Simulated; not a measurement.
# Cu2Se2, r2SCAN: a self-consistent calculation at fixed positions

Program: an electronic-structure code (development build), plane waves with its own PAW datasets. The cell is a known structure type with other elements put in, at an estimated volume. It was generated, and needn't be a real material.

## Input

Lengths are in Å, energies in eV and positions fractional. Keys for the starting density, mixing and convergence are left out.

```yaml
crystal:
  lattice:
    - [2.91338978, 2.91338978, 0.0]
    - [-2.91338978, 2.91338978, 0.0]
    - [0.0, 0.0, 5.82677956]
  atoms:
    - { symbol: Cu, position: [0.0, 0.0, 0.0], spin: 1.0 }
    - { symbol: Cu, position: [0.5, 0.5, 0.5], spin: 1.0 }
    - { symbol: Se, position: [0.5, 0.0, 0.25] }
    - { symbol: Se, position: [0.0, 0.5, 0.75] }
kpoints:
  mp_grid: { grid: [5, 5, 3], shift: [0.0, 0.0, 0.0] }
magnetization:
  spin_polarized: true
scf:
  occupations: { method: fermi_dirac, width: 0.0186 }
hamiltonian:
  pseudopotentials: { kind: paw }
  xc: r2scan
basis:
  ecutwfc: 500
```

## Result

- Free energy: -24218.8430 eV per cell, -6054.7108 eV per atom (its zero depends on the PAW datasets)
- Energy extrapolated to zero smearing: -24218.8405 eV per cell
- Valence electrons: 70
- k-points at the start of the run: 12
- Spin: collinear, with every site's spin moment under 0.01 μB

Electrons near each atom are the smooth valence density's integral over a sphere (radii in Å: Cu 1.40, Se 1.40). The spheres may overlap, only waves up to 11 Å⁻¹ are summed, and the values aren't ionic charges.

| Atom | Electrons |
|---|---|
| Cu 1 | 18.38 |
| Cu 2 | 18.38 |
| Se 3 | 15.05 |
| Se 4 | 15.05 |

Long-wave Fourier components of the smooth valence density, as the integral over the cell of the density times exp(-iG·r), in electrons:

| h k l | d, Å | Re | Im |
|---|---|---|---|
| 0 1 1 | 3.364 | 30.4 | -23.2 |
| 0 1 -1 | 3.364 | 30.4 | 23.2 |
| 1 0 1 | 3.364 | 30.4 | 23.2 |
| 1 0 -1 | 3.364 | 30.4 | -23.2 |
| 0 0 2 | 2.913 | 7.39 | 0.00 |
| 1 1 0 | 2.913 | 7.39 | 0.00 |
| 1 -1 0 | 2.913 | 7.39 | 0.00 |
| 0 2 0 | 2.060 | 39.3 | 0.00 |
| 1 1 2 | 2.060 | 39.3 | 0.00 |
| 1 1 -2 | 2.060 | 39.3 | 0.00 |
| 1 -1 2 | 2.060 | 39.3 | 0.00 |
| 1 -1 -2 | 2.060 | 39.3 | 0.00 |
| 2 0 0 | 2.060 | 39.3 | 0.00 |
| 0 1 3 | 1.757 | 20.4 | 13.5 |

This state isn't known to be the ground state.
